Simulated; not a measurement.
# Y2Pd4Sn2, r2SCAN: a self-consistent calculation at fixed positions

Program: an electronic-structure code (development build), plane waves with its own PAW datasets. The cell is strained, with displaced atoms. It was generated, and needn't be a real material.

## Input

Lengths are in Å, energies in eV and positions fractional. Keys for the starting density, mixing and convergence are left out.

```yaml
crystal:
  lattice:
    - [-3.417306, 0.036941, 3.402169]
    - [3.352334, -0.018577, 3.337198]
    - [-0.055518, 6.74626, 0.018364]
  atoms:
    - { symbol: "Y", position: [0.013566, 0.03075, 0.50837] }
    - { symbol: "Y", position: [0.5074, 0.496507, 0.985866] }
    - { symbol: Pd, position: [0.925078, 0.500783, 0.269978] }
    - { symbol: Pd, position: [0.490371, 0.013328, 0.777789] }
    - { symbol: Pd, position: [0.994072, 0.562492, 0.734735] }
    - { symbol: Pd, position: [0.436866, 0.003364, 0.218486] }
    - { symbol: Sn, position: [0.985033, 0.009213, 0.021092] }
    - { symbol: Sn, position: [0.491285, 0.532645, 0.493834] }
kpoints:
  mp_grid: { grid: [4, 4, 3], shift: [0.0, 0.0, 0.5] }
magnetization:
  spin_polarized: false
scf:
  occupations: { method: fermi_dirac, width: 0.1492 }
  lower_state_search: "off"
hamiltonian:
  pseudopotentials: { kind: paw }
  xc: r2scan
basis:
  ecutwfc: 500
```

## Result

- Free energy: -47746.2737 eV per cell, -5968.2842 eV per atom (its zero depends on the PAW datasets)
- Energy extrapolated to zero smearing: -47746.1513 eV per cell
- Valence electrons: 122
- k-points at the start of the run: 26
- Spin: not polarised

Electrons near each atom are the smooth valence density's integral over a sphere (radii in Å: Y 1.40, Pd 1.40, Sn 1.40). The spheres may overlap, only waves up to 11 Å⁻¹ are summed, and the values aren't ionic charges.

| Atom | Electrons |
|---|---|
| Y 1 | 8.96 |
| Y 2 | 9.01 |
| Pd 3 | 17.44 |
| Pd 4 | 17.40 |
| Pd 5 | 17.39 |
| Pd 6 | 17.45 |
| Sn 7 | 12.37 |
| Sn 8 | 12.34 |

Long-wave Fourier components of the smooth valence density, as the integral over the cell of the density times exp(-iG·r), in electrons:

| h k l | d, Å | Re | Im |
|---|---|---|---|
| 0 0 1 | 6.745 | 2.34 | -0.68 |
| 1 0 0 | 4.822 | -0.52 | 0.79 |
| 0 1 0 | 4.730 | 1.14 | 4.17 |
| 1 0 1 | 3.951 | -0.28 | -0.38 |
| 1 0 -1 | 3.894 | -3.04 | 1.07 |
| 0 1 -1 | 3.887 | 18.5 | -2.05 |
| 0 1 1 | 3.859 | 9.89 | -2.36 |
| 1 -1 0 | 3.384 | -17.8 | -14.4 |
| 0 0 2 | 3.373 | -19.2 | -1.05 |
| 1 1 0 | 3.369 | -18.4 | -8.52 |
| 1 -1 1 | 3.045 | -4.97 | -3.74 |
| 1 1 1 | 3.020 | -15.4 | 0.19 |
| 1 1 -1 | 3.008 | 12.2 | 4.37 |
| 1 -1 -1 | 3.005 | 1.57 | -0.04 |

This state isn't known to be the ground state.
